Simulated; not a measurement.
# Bi2O4ClGd, PBE: a self-consistent calculation at fixed positions

Program: an electronic-structure code (development build), plane waves with its own PAW datasets. The cell matches entry 1526493 of the Crystallography Open Database, at 1.024 times its volume per atom.

## Input

Lengths are in Å, energies in eV and positions fractional. Keys for the starting density, mixing and convergence are left out.

```yaml
crystal:
  lattice:
    - [3.906971, 0.0, 0.0]
    - [0.0, 3.906971, 0.0]
    - [0.0, 0.0, 8.993755]
  atoms:
    - { symbol: Bi, position: [0.5, 0.5, 0.7176] }
    - { symbol: Bi, position: [0.5, 0.5, 0.2824] }
    - { symbol: O, position: [0.5, 0.0, 0.843] }
    - { symbol: O, position: [0.0, 0.5, 0.843] }
    - { symbol: O, position: [0.5, 0.0, 0.157] }
    - { symbol: O, position: [0.0, 0.5, 0.157] }
    - { symbol: Cl, position: [0.0, 0.0, 0.5] }
    - { symbol: Gd, position: [0.0, 0.0, 0.0] }
kpoints:
  mp_grid: { grid: [5, 5, 2], shift: [0.5, 0.5, 0.0] }
magnetization:
  spin_polarized: false
scf:
  occupations: { method: fermi_dirac }
  lower_state_search: "off"
hamiltonian:
  pseudopotentials: { kind: paw }
  xc: pbe
basis:
  ecutwfc: 420
```

## Result

- Free energy: -37472.9395 eV per cell, -4684.1174 eV per atom (its zero depends on the PAW datasets)
- Energy extrapolated to zero smearing: -37472.5883 eV per cell
- Valence electrons: 79
- k-points at the start of the run: 12
- Spin: not polarised

Electrons near each atom are the smooth valence density's integral over a sphere (radii in Å: Bi 1.40, O 0.95, Cl 1.28, Gd 1.40). The spheres may overlap, only waves up to 11 Å⁻¹ are summed, and the values aren't ionic charges.

| Atom | Electrons |
|---|---|
| Bi 1 | 12.68 |
| Bi 2 | 12.68 |
| O 3 | 5.67 |
| O 4 | 5.67 |
| O 5 | 5.67 |
| O 6 | 5.67 |
| Cl 7 | 6.18 |
| Gd 8 | 15.84 |

Long-wave Fourier components of the smooth valence density, as its integral over the cell times exp(-iG·r), in electrons:

| h k l | d, Å | Re | Im |
|---|---|---|---|
| 0 0 1 | 8.994 | 17.5 | 0.00 |
| 0 0 2 | 4.497 | -9.27 | 0.00 |
| 0 1 0 | 3.907 | -2.12 | 0.00 |
| 1 0 0 | 3.907 | -2.12 | 0.00 |
| 0 1 1 | 3.583 | 11.5 | 0.00 |
| 0 1 -1 | 3.583 | 11.5 | 0.00 |
| 1 0 1 | 3.583 | 11.5 | 0.00 |
| 1 0 -1 | 3.583 | 11.5 | 0.00 |
| 0 0 3 | 2.998 | -1.78 | 0.00 |
| 0 1 2 | 2.949 | 27.9 | 0.00 |
| 0 1 -2 | 2.949 | 27.9 | 0.00 |
| 1 0 2 | 2.949 | 27.9 | 0.00 |
| 1 0 -2 | 2.949 | 27.9 | 0.00 |
| 1 1 0 | 2.763 | 10.1 | 0.00 |

This state isn't known to be the ground state.
